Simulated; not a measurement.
# As4Ag2Nd2, PBE: a self-consistent calculation at fixed positions

Program: an electronic-structure code (development build), plane waves with its own PAW datasets. The cell is disordered. It was generated, and needn't be a real material.

## Input

Lengths are in Å, energies in eV and positions fractional. Keys for the starting density, mixing and convergence are left out.

```yaml
crystal:
  lattice:
    - [6.181403, -0.59909, -0.390654]
    - [0.147835, 5.461614, -0.154011]
    - [0.206347, 0.895024, 5.761519]
  atoms:
    - { symbol: As, position: [0.35143, 0.885399, 0.872736] }
    - { symbol: As, position: [0.149334, 0.679466, 0.208572] }
    - { symbol: Ag, position: [0.998055, 0.156456, 0.117944] }
    - { symbol: Ag, position: [0.791005, 0.44101, 0.409507] }
    - { symbol: Nd, position: [0.260011, 0.400958, 0.672356] }
    - { symbol: Nd, position: [0.766078, 0.644485, 0.882608] }
    - { symbol: As, position: [0.079306, 0.907304, 0.539187] }
    - { symbol: As, position: [0.407599, 0.343123, 0.18641] }
kpoints:
  mp_grid: { grid: [3, 4, 3], shift: [0.0, 0.0, 0.0] }
magnetization:
  spin_polarized: false
scf:
  occupations: { method: fermi_dirac }
  lower_state_search: "off"
hamiltonian:
  pseudopotentials: { kind: paw }
  xc: pbe
basis:
  ecutwfc: 420
```

## Result

- Free energy: -49266.0609 eV per cell, -6158.2576 eV per atom (its zero depends on the PAW datasets)
- Energy extrapolated to zero smearing: -49265.4496 eV per cell
- Valence electrons: 126
- k-points at the start of the run: 19
- Spin: not polarised

Electrons near each atom are the smooth valence density's integral over a sphere (radii in Å: As 1.40, Ag 1.40, Nd 1.40). The spheres may overlap, only waves up to 11 Å⁻¹ are summed, and the values aren't ionic charges.

| Atom | Electrons |
|---|---|
| As 1 | 14.13 |
| As 2 | 14.22 |
| Ag 3 | 18.10 |
| Ag 4 | 18.06 |
| Nd 5 | 11.60 |
| Nd 6 | 11.54 |
| As 7 | 14.13 |
| As 8 | 14.02 |

Long-wave Fourier components of the smooth valence density, as its integral over the cell times exp(-iG·r), in electrons:

| h k l | d, Å | Re | Im |
|---|---|---|---|
| 1 0 0 | 6.205 | 22.4 | -18.8 |
| 0 0 1 | 5.784 | 6.17 | -15.5 |
| 0 1 0 | 5.411 | -13.6 | -1.06 |
| 1 0 -1 | 4.303 | -11.5 | 4.97 |
| 0 1 1 | 4.221 | -7.56 | 12.7 |
| 1 -1 0 | 4.212 | 4.86 | -18.9 |
| 1 0 1 | 4.162 | -5.38 | -19.8 |
| 1 1 0 | 3.957 | 16.3 | -12.9 |
| 0 1 -1 | 3.728 | 26.4 | -10.8 |
| 1 -1 -1 | 3.616 | 5.03 | 15.0 |
| 1 1 1 | 3.377 | 1.96 | -20.0 |
| 1 -1 1 | 3.227 | 1.05 | 18.0 |
| 1 1 -1 | 3.165 | -15.1 | 10.4 |
| 2 0 0 | 3.103 | -8.13 | 9.90 |

This state isn't known to be the ground state.
